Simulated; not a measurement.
# Ti2S4Li2KLaO2, PBE: a self-consistent calculation at fixed positions

Program: an electronic-structure code (development build), plane waves with its own PAW datasets. The cell is a stack of two films. It was generated, and needn't be a real material.

## Input

Lengths are in Å, energies in eV and positions fractional. Keys for the starting density, mixing and convergence are left out.

```yaml
crystal:
  lattice:
    - [3.583917, 0.012484, 0.001757]
    - [-0.023969, -6.86628, -0.105157]
    - [0.004359, 0.135898, 8.955709]
  atoms:
    - { symbol: Ti, position: [0.271488, 0.103075, 0.040674], spin: 1.0 }
    - { symbol: Ti, position: [0.811465, 0.104671, 0.337069], spin: 1.0 }
    - { symbol: S, position: [0.793457, 0.332006, 0.150134] }
    - { symbol: S, position: [0.289128, 0.329656, 0.442185] }
    - { symbol: S, position: [0.285182, 0.857112, 0.246014] }
    - { symbol: S, position: [0.773525, 0.867118, 0.529795] }
    - { symbol: Li, position: [0.266363, 0.600683, 0.043086] }
    - { symbol: Li, position: [0.783122, 0.593581, 0.344906] }
    - { symbol: K, position: [0.765374, 0.903627, 0.817671] }
    - { symbol: La, position: [0.774726, 0.409469, 0.815287] }
    - { symbol: O, position: [0.249398, 0.184217, 0.803121] }
    - { symbol: O, position: [0.276451, 0.632351, 0.823149] }
kpoints:
  mp_grid: { grid: [5, 3, 2], shift: [0.5, 0.5, 0.5] }
magnetization:
  spin_polarized: true
scf:
  occupations: { method: fermi_dirac, width: 0.0264 }
hamiltonian:
  pseudopotentials: { kind: paw }
  xc: pbe
basis:
  ecutwfc: 420
```

## Result

- Free energy: -17950.9157 eV per cell, -1495.9096 eV per atom (its zero depends on the PAW datasets)
- Energy extrapolated to zero smearing: -17950.9101 eV per cell
- Valence electrons: 86
- k-points at the start of the run: 15
- Spin: collinear
- Total spin moment of the cell: about 2.0 μB

Electrons near each atom are the smooth valence density's integral over a sphere (radii in Å: Ti 1.40, S 1.32, Li 1.40, K 1.40, La 1.40, O 0.95). The spheres may overlap, only waves up to 11 Å⁻¹ are summed, and the values aren't ionic charges. The spin moments are the program's own, from other spheres that don't overlap.

| Atom | Electrons | Spin moment, μB |
|---|---|---|
| Ti 1 | 10.82 | 0.95 |
| Ti 2 | 10.96 | 0.23 |
| S 3 | 5.47 | -0.02 |
| S 4 | 5.28 | 0.01 |
| S 5 | 5.35 | -0.01 |
| S 6 | 5.24 | -0.03 |
| Li 7 | 2.93 | 0.01 |
| Li 8 | 2.72 | 0.01 |
| K 9 | 8.06 | 0.01 |
| La 10 | 8.36 | 0.02 |
| O 11 | 5.64 | 0.00 |
| O 12 | 5.65 | 0.01 |

Long-wave Fourier components of the smooth valence density, as its integral over the cell times exp(-iG·r), in electrons:

| h k l | d, Å | Re | Im |
|---|---|---|---|
| 0 0 1 | 8.953 | 10.5 | 0.95 |
| 0 1 0 | 6.864 | 11.9 | -12.4 |
| 0 1 -1 | 5.529 | 5.26 | 4.25 |
| 0 1 1 | 5.369 | -6.44 | -11.7 |
| 0 0 2 | 4.476 | -9.90 | 19.1 |
| 0 1 -2 | 3.803 | 0.27 | -2.00 |
| 0 1 2 | 3.698 | 3.06 | -2.09 |
| 1 0 0 | 3.584 | 2.60 | 0.24 |
| 0 2 0 | 3.432 | 1.24 | -5.96 |
| 1 0 1 | 3.328 | 0.53 | -14.0 |
| 1 0 -1 | 3.326 | -4.66 | -10.5 |
| 0 2 -1 | 3.238 | 7.81 | -6.76 |
| 1 -1 0 | 3.186 | 3.19 | 3.65 |
| 0 2 1 | 3.172 | -3.33 | -7.64 |

This state isn't known to be the ground state.
